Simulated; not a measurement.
# Rh4Si4Ta4, r2SCAN: a self-consistent calculation at fixed positions

Program: an electronic-structure code (development build), plane waves with its own PAW datasets. The cell is a known structure type with other elements put in, then strained and with its atoms displaced. It was generated, and needn't be a real material.

## Input

Lengths are in Å, energies in eV and positions fractional. Keys for the starting density, mixing and convergence are left out.

```yaml
crystal:
  lattice:
    - [6.354419, 0.038344, 0.081289]
    - [0.02251, 3.938738, 0.011333]
    - [0.092853, 0.022051, 7.397449]
  atoms:
    - { symbol: Rh, position: [0.123755, 0.251344, 0.557993] }
    - { symbol: Rh, position: [0.358308, 0.777909, 0.060096] }
    - { symbol: Rh, position: [0.669446, 0.264925, 0.918435] }
    - { symbol: Rh, position: [0.850937, 0.752468, 0.442717] }
    - { symbol: Si, position: [0.76558, 0.26494, 0.643437] }
    - { symbol: Si, position: [0.74941, 0.761236, 0.125264] }
    - { symbol: Si, position: [0.272301, 0.229915, 0.876505] }
    - { symbol: Si, position: [0.235224, 0.77955, 0.365316] }
    - { symbol: Ta, position: [0.026308, 0.262554, 0.150982] }
    - { symbol: Ta, position: [0.496921, 0.726155, 0.682072] }
    - { symbol: Ta, position: [0.514637, 0.263268, 0.322081] }
    - { symbol: Ta, position: [0.00595, 0.771815, 0.817584] }
kpoints:
  mp_grid: { grid: [3, 5, 3], shift: [0.5, 0.5, 0.0] }
magnetization:
  spin_polarized: false
scf:
  occupations: { method: gaussian, width: 0.1764 }
  lower_state_search: "off"
hamiltonian:
  pseudopotentials: { kind: paw }
  xc: r2scan
basis:
  ecutwfc: 500
```

## Result

- Free energy: -68002.8817 eV per cell, -5666.9068 eV per atom (its zero depends on the PAW datasets)
- Energy extrapolated to zero smearing: -68002.8604 eV per cell
- Valence electrons: 136
- k-points at the start of the run: 23
- Spin: not polarised

Electrons near each atom are the smooth valence density's integral over a sphere (radii in Å: Rh 1.40, Si 1.40, Ta 1.40). The spheres may overlap, only waves up to 11 Å⁻¹ are summed, and the values aren't ionic charges.

| Atom | Electrons |
|---|---|
| Rh 1 | 16.57 |
| Rh 2 | 16.64 |
| Rh 3 | 16.74 |
| Rh 4 | 16.53 |
| Si 5 | 4.41 |
| Si 6 | 3.80 |
| Si 7 | 4.02 |
| Si 8 | 3.85 |
| Ta 9 | 11.11 |
| Ta 10 | 11.09 |
| Ta 11 | 10.98 |
| Ta 12 | 11.13 |

Long-wave Fourier components of the smooth valence density, as the integral over the cell of the density times exp(-iG·r), in electrons:

| h k l | d, Å | Re | Im |
|---|---|---|---|
| 0 0 1 | 7.396 | 0.98 | 3.33 |
| 1 0 0 | 6.353 | 2.99 | 1.68 |
| 1 0 1 | 4.880 | -16.9 | -0.92 |
| 1 0 -1 | 4.760 | -11.1 | -3.40 |
| 0 1 0 | 3.938 | 0.21 | -0.30 |
| 0 0 2 | 3.698 | 15.5 | 0.76 |
| 0 1 1 | 3.484 | -1.62 | -1.37 |
| 0 1 -1 | 3.468 | 5.34 | 0.12 |
| 1 1 0 | 3.365 | 2.84 | -5.65 |
| 1 -1 0 | 3.330 | 0.07 | -0.05 |
| 1 0 2 | 3.232 | -17.1 | -2.77 |
| 2 0 0 | 3.176 | 10.8 | -2.49 |
| 1 0 -2 | 3.161 | 27.1 | 2.11 |
| 1 1 1 | 3.084 | 27.0 | 1.28 |

This state isn't known to be the ground state.
